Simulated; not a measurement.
# IrO6Sr2Ca, HSE06: a self-consistent calculation at fixed positions

Program: an electronic-structure code (development build), plane waves with its own PAW datasets. The cell is a known structure type with other elements put in, then strained and with its atoms displaced. It was generated, and needn't be a real material.

## Input

Lengths are in Å, energies in eV and positions fractional. Keys for the starting density, mixing and convergence are left out.

```yaml
crystal:
  lattice:
    - [-0.001474, 4.106561, 4.126453]
    - [4.071799, 0.01297, 4.112009]
    - [4.086977, 4.107295, -0.002208]
  atoms:
    - { symbol: Ir, position: [0.501102, 0.508803, 0.486245] }
    - { symbol: O, position: [0.723081, 0.269952, 0.2712] }
    - { symbol: O, position: [0.259202, 0.728192, 0.278306] }
    - { symbol: O, position: [0.270375, 0.737143, 0.736411] }
    - { symbol: O, position: [0.743868, 0.27152, 0.737795] }
    - { symbol: O, position: [0.255394, 0.27031, 0.733984] }
    - { symbol: O, position: [0.734095, 0.736416, 0.264119] }
    - { symbol: Sr, position: [0.25907, 0.251963, 0.233581] }
    - { symbol: Sr, position: [0.768218, 0.738575, 0.749012] }
    - { symbol: Ca, position: [0.004656, 0.998447, 0.005814] }
kpoints:
  mp_grid: { grid: [2, 2, 2], shift: [0, 0, 0] }
magnetization:
  spin_polarized: false
scf:
  occupations: { method: fermi_dirac }
hamiltonian:
  pseudopotentials: { kind: paw }
  xc: hse06
basis:
  ecutwfc: 420
```

## Result

The hybrid ran on the mesh above. Its free energy and density were then corrected to a 4×4×4 mesh, by adding the change that a PBE run showed between the two meshes.

- Free energy: -24255.5122 eV per cell, -2425.5512 eV per atom (its zero depends on the PAW datasets)
- Valence electrons: 83
- k-points at the start of the run: 8
- Spin: not polarised

Electrons near each atom are the smooth valence density's integral over a sphere (radii in Å: Ir 1.40, O 0.95, Sr 1.40, Ca 1.40). The spheres may overlap, only waves up to 11 Å⁻¹ are summed, and the values aren't ionic charges.

| Atom | Electrons |
|---|---|
| Ir 1 | 16.97 |
| O 2 | 5.76 |
| O 3 | 5.78 |
| O 4 | 5.71 |
| O 5 | 5.67 |
| O 6 | 5.70 |
| O 7 | 5.74 |
| Sr 8 | 7.94 |
| Sr 9 | 7.94 |
| Ca 10 | 9.07 |

Long-wave Fourier components of the smooth valence density, as its integral over the cell times exp(-iG·r), in electrons:

| h k l | d, Å | Re | Im |
|---|---|---|---|
| 0 0 1 | 4.742 | -8.38 | -1.14 |
| 1 0 0 | 4.740 | -7.96 | -0.23 |
| 1 1 1 | 4.738 | -7.94 | -0.64 |
| 0 1 0 | 4.718 | -9.79 | 0.77 |
| 1 1 0 | 4.120 | 17.3 | -0.42 |
| 1 0 1 | 4.100 | 17.5 | 1.89 |
| 0 1 1 | 4.080 | 17.6 | -1.08 |
| 2 1 1 | 2.911 | 15.0 | -0.98 |
| 1 0 -1 | 2.905 | 15.1 | -2.33 |
| 0 1 -1 | 2.902 | 15.1 | -1.46 |
| 1 1 2 | 2.897 | 15.0 | 2.59 |
| 1 2 1 | 2.893 | 15.0 | -0.36 |
| 1 -1 0 | 2.887 | 15.0 | -0.59 |
| 2 1 0 | 2.485 | -2.51 | 0.38 |

This state isn't known to be the ground state.
